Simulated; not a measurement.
# LiNi3Pd, PBE: a self-consistent calculation at fixed positions

Program: an electronic-structure code (development build), plane waves with its own PAW datasets. The cell is a known structure type with other elements put in, at an estimated volume. It was generated, and needn't be a real material.

## Input

Lengths are in Å, energies in eV and positions fractional. Keys for the starting density, mixing and convergence are left out.

```yaml
crystal:
  lattice:
    - [0.0, 3.862692, 0.0]
    - [3.862692, 0.0, 0.0]
    - [1.931346, 1.931346, -4.9104]
  atoms:
    - { symbol: Li, position: [0.626, 0.626, 0.748] }
    - { symbol: Ni, position: [0.752, 0.252, 0.496] }
    - { symbol: Ni, position: [0.252, 0.752, 0.496] }
    - { symbol: Pd, position: [0.0, 0.0, 0.0] }
    - { symbol: Ni, position: [0.391, 0.391, 0.218] }
kpoints:
  mp_grid: { grid: [5, 5, 4], shift: [0.5, 0.5, 0.5] }
magnetization:
  spin_polarized: false
scf:
  occupations: { method: fermi_dirac }
  lower_state_search: "off"
hamiltonian:
  pseudopotentials: { kind: paw }
  xc: pbe
basis:
  ecutwfc: 420
```

## Result

- Free energy: -24694.5638 eV per cell, -4938.9128 eV per atom (its zero depends on the PAW datasets)
- Energy extrapolated to zero smearing: -24694.3938 eV per cell
- Valence electrons: 75
- k-points at the start of the run: 30
- Spin: not polarised

Electrons near each atom are the smooth valence density's integral over a sphere (radii in Å: Li 1.40, Ni 1.38, Pd 1.40). The spheres may overlap, only waves up to 11 Å⁻¹ are summed, and the values aren't ionic charges.

| Atom | Electrons |
|---|---|
| Li 1 | 3.27 |
| Ni 2 | 17.42 |
| Ni 3 | 17.42 |
| Pd 4 | 16.94 |
| Ni 5 | 17.51 |

Long-wave Fourier components of the smooth valence density, as its integral over the cell times exp(-iG·r), in electrons:

| h k l | d, Å | Re | Im |
|---|---|---|---|
| 0 0 1 | 4.910 | -13.7 | -14.1 |
| 0 1 0 | 3.595 | 0.39 | -7.80 |
| 0 1 1 | 3.595 | 0.39 | 7.80 |
| 1 0 0 | 3.595 | 0.39 | -7.80 |
| 1 0 1 | 3.595 | 0.39 | 7.80 |
| 1 1 1 | 2.731 | -0.45 | 0.00 |
| 1 -1 0 | 2.731 | -0.45 | 0.00 |
| 0 1 2 | 2.497 | 16.8 | 9.69 |
| 0 1 -1 | 2.497 | 16.8 | -9.69 |
| 1 0 2 | 2.497 | 16.8 | 9.69 |
| 1 0 -1 | 2.497 | 16.8 | -9.69 |
| 0 0 2 | 2.455 | 21.1 | -3.48 |
| 1 1 0 | 2.387 | 35.5 | 9.42 |
| 1 1 2 | 2.387 | 35.5 | -9.42 |

This state isn't known to be the ground state.
